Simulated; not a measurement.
# OsF6Na, a composed functional: a self-consistent calculation at fixed positions

Program: an electronic-structure code (development build), plane waves with its own PAW datasets. The cell is a known structure type with other elements put in, at an estimated volume. It was generated, and needn't be a real material.

## Input

Lengths are in Å, energies in eV and positions fractional. Keys for the starting density, mixing and convergence are left out.

```yaml
crystal:
  lattice:
    - [4.75525214, 0.0, 0.0]
    - [-0.5943446, 4.71796163, 0.0]
    - [-0.5943446, -0.67391003, 4.66958954]
  atoms:
    - { symbol: Os, position: [0.0, 0.0, 0.0] }
    - { symbol: F, position: [0.717, 0.789, 0.103] }
    - { symbol: F, position: [0.103, 0.717, 0.789] }
    - { symbol: F, position: [0.789, 0.103, 0.717] }
    - { symbol: F, position: [0.283, 0.211, 0.897] }
    - { symbol: F, position: [0.897, 0.283, 0.211] }
    - { symbol: F, position: [0.211, 0.897, 0.283] }
    - { symbol: Na, position: [0.5, 0.5, 0.5] }
kpoints:
  mp_grid: { grid: [4, 4, 4], shift: [0.0, 0.0, 0.0] }
magnetization:
  spin_polarized: false
scf:
  occupations: { method: fermi_dirac }
  lower_state_search: "off"
hamiltonian:
  pseudopotentials: { kind: paw }
  xc: { exchange: r2scan, correlation: pbe }
basis:
  ecutwfc: 500
```

## Result

- Free energy: -17739.6674 eV per cell, -2217.4584 eV per atom (its zero depends on the PAW datasets)
- Energy extrapolated to zero smearing: -17739.4978 eV per cell
- Valence electrons: 67
- k-points at the start of the run: 14
- Spin: not polarised

Electrons near each atom are the smooth valence density's integral over a sphere (radii in Å: Os 1.40, F 0.96, Na 1.40). The spheres may overlap, only waves up to 11 Å⁻¹ are summed, and the values aren't ionic charges.

| Atom | Electrons |
|---|---|
| Os 1 | 18.28 |
| F 2 | 6.92 |
| F 3 | 6.92 |
| F 4 | 6.92 |
| F 5 | 6.92 |
| F 6 | 6.92 |
| F 7 | 6.92 |
| Na 8 | 8.07 |

Long-wave Fourier components of the smooth valence density, as its integral over the cell times exp(-iG·r), in electrons:

| h k l | d, Å | Re | Im |
|---|---|---|---|
| 1 0 0 | 4.670 | 15.1 | 0.00 |
| 0 0 1 | 4.670 | 15.1 | 0.00 |
| 0 1 0 | 4.670 | 15.1 | 0.00 |
| 1 0 -1 | 3.566 | 14.3 | 0.00 |
| 0 1 -1 | 3.566 | 14.3 | 0.00 |
| 1 -1 0 | 3.566 | 14.3 | 0.00 |
| 1 0 1 | 3.089 | 18.0 | 0.00 |
| 0 1 1 | 3.089 | 18.0 | 0.00 |
| 1 1 0 | 3.089 | 18.0 | 0.00 |
| 1 -1 -1 | 2.834 | 8.46 | 0.00 |
| 1 1 -1 | 2.834 | 8.46 | 0.00 |
| 1 -1 1 | 2.834 | 8.46 | 0.00 |
| 1 1 1 | 2.378 | -21.2 | 0.00 |
| 2 0 0 | 2.335 | -1.63 | 0.00 |

This state isn't known to be the ground state.
